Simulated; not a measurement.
# LuS2K, a composed functional: a self-consistent calculation at fixed positions

Program: an electronic-structure code (development build), plane waves with its own PAW datasets. The cell is a known structure type with other elements put in, then strained and with its atoms displaced. It was generated, and needn't be a real material.

## Input

Lengths are in Å, energies in eV and positions fractional. Keys for the starting density, mixing and convergence are left out.

```yaml
crystal:
  lattice:
    - [1.874245, 3.325851, 0.006687]
    - [-1.984559, 3.389541, 0.017673]
    - [0.015816, -2.211636, 7.622601]
  atoms:
    - { symbol: Lu, position: [0.507343, 0.508791, 0.482764] }
    - { symbol: S, position: [0.278708, 0.188204, 0.710007] }
    - { symbol: S, position: [0.800034, 0.766143, 0.314617] }
    - { symbol: K, position: [0.024671, 0.939962, 0.989719] }
kpoints:
  mp_grid: { grid: [6, 5, 3], shift: [0.5, 0.0, 0.5] }
magnetization:
  spin_polarized: false
scf:
  occupations: { method: cold, width: 0.0424 }
  lower_state_search: "off"
hamiltonian:
  pseudopotentials: { kind: paw }
  xc: { exchange: { b88: 0.51, pbe: 0.49 }, correlation: pbesol }
basis:
  ecutwfc: 420
```

## Result

- Free energy: -18127.5689 eV per cell, -4531.8922 eV per atom (its zero depends on the PAW datasets)
- Energy extrapolated to zero smearing: -18127.5689 eV per cell
- Valence electrons: 46
- k-points at the start of the run: 45
- Spin: not polarised

Electrons near each atom are the smooth valence density's integral over a sphere (radii in Å: Lu 1.40, S 1.32, K 1.40). The spheres may overlap, only waves up to 11 Å⁻¹ are summed, and the values aren't ionic charges.

| Atom | Electrons |
|---|---|
| Lu 1 | 22.92 |
| S 2 | 5.36 |
| S 3 | 5.52 |
| K 4 | 7.86 |

Long-wave Fourier components of the smooth valence density, as its integral over the cell times exp(-iG·r), in electrons:

| h k l | d, Å | Re | Im |
|---|---|---|---|
| 0 0 1 | 7.630 | -18.6 | -1.63 |
| 0 0 2 | 3.815 | 18.9 | 5.85 |
| 0 1 0 | 3.360 | -11.5 | 3.31 |
| 1 1 -1 | 3.317 | -12.2 | 4.63 |
| 1 0 0 | 3.264 | -12.1 | -0.11 |
| 0 1 -1 | 3.246 | 16.8 | -2.62 |
| 1 1 0 | 3.227 | 17.3 | -0.02 |
| 1 0 -1 | 3.170 | 17.0 | -2.91 |
| 0 1 1 | 2.929 | 25.8 | 3.29 |
| 1 1 -2 | 2.886 | 25.6 | -4.53 |
| 1 0 1 | 2.856 | 25.8 | -0.90 |
| 1 1 1 | 2.716 | -9.13 | 0.71 |
| 0 1 -2 | 2.715 | -9.41 | 6.03 |
| 1 0 -2 | 2.677 | -8.74 | 2.66 |

This state isn't known to be the ground state.
